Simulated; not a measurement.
# Si6B, r2SCAN: a self-consistent calculation at fixed positions

Program: an electronic-structure code (development build), plane waves with its own PAW datasets. The cell is a known structure type with other elements put in, then strained and with its atoms displaced. It was generated, and needn't be a real material.

## Input

Lengths are in Å, energies in eV and positions fractional. Keys for the starting density, mixing and convergence are left out.

```yaml
crystal:
  lattice:
    - [5.008723, -0.078427, 0.048559]
    - [-0.078427, 5.014104, -0.071313]
    - [0.048559, -0.071313, 5.275737]
  atoms:
    - { symbol: Si, position: [0.226538, 0.508493, 0.50942] }
    - { symbol: Si, position: [0.509871, 0.224132, 0.515251] }
    - { symbol: Si, position: [0.804157, 0.506113, 0.488393] }
    - { symbol: Si, position: [0.512959, 0.797112, 0.493094] }
    - { symbol: Si, position: [0.493047, 0.489825, 0.199421] }
    - { symbol: Si, position: [0.510399, 0.502813, 0.783223] }
    - { symbol: B, position: [0.989382, 0.011353, 0.993529] }
kpoints:
  mp_grid: { grid: [4, 4, 4], shift: [0.5, 0.5, 0.5] }
magnetization:
  spin_polarized: false
scf:
  occupations: { method: methfessel_paxton, width: 0.0224 }
  lower_state_search: "off"
hamiltonian:
  pseudopotentials: { kind: paw }
  xc: r2scan
basis:
  ecutwfc: 500
```

## Result

- Free energy: -3972.4736 eV per cell, -567.4962 eV per atom (its zero depends on the PAW datasets)
- Energy extrapolated to zero smearing: -3972.4736 eV per cell
- Valence electrons: 27
- k-points at the start of the run: 32
- Spin: not polarised

Electrons near each atom are the smooth valence density's integral over a sphere (radii in Å: Si 1.40, B 1.15). The spheres may overlap, only waves up to 11 Å⁻¹ are summed, and the values aren't ionic charges.

| Atom | Electrons |
|---|---|
| Si 1 | 4.85 |
| Si 2 | 4.86 |
| Si 3 | 4.61 |
| Si 4 | 4.61 |
| Si 5 | 4.36 |
| Si 6 | 4.70 |
| B 7 | 1.87 |

Long-wave Fourier components of the smooth valence density, as its integral over the cell times exp(-iG·r), in electrons:

| h k l | d, Å | Re | Im |
|---|---|---|---|
| 0 0 1 | 5.274 | -7.03 | 0.29 |
| 0 1 0 | 5.011 | -6.96 | -0.13 |
| 1 0 0 | 5.006 | -6.86 | 0.44 |
| 0 1 -1 | 3.683 | 3.41 | -0.27 |
| 1 0 1 | 3.664 | 3.48 | -0.18 |
| 1 0 -1 | 3.598 | 3.37 | 0.06 |
| 1 -1 0 | 3.598 | 3.47 | 0.13 |
| 0 1 1 | 3.584 | 3.56 | -0.22 |
| 1 1 0 | 3.488 | 3.39 | 0.27 |
| 1 -1 1 | 3.018 | 2.52 | 0.20 |
| 1 -1 -1 | 2.928 | 2.15 | 0.03 |
| 1 1 -1 | 2.918 | 2.26 | -0.24 |
| 1 1 1 | 2.901 | 2.00 | 0.01 |
| 0 0 2 | 2.637 | 2.67 | -0.15 |

This state isn't known to be the ground state.
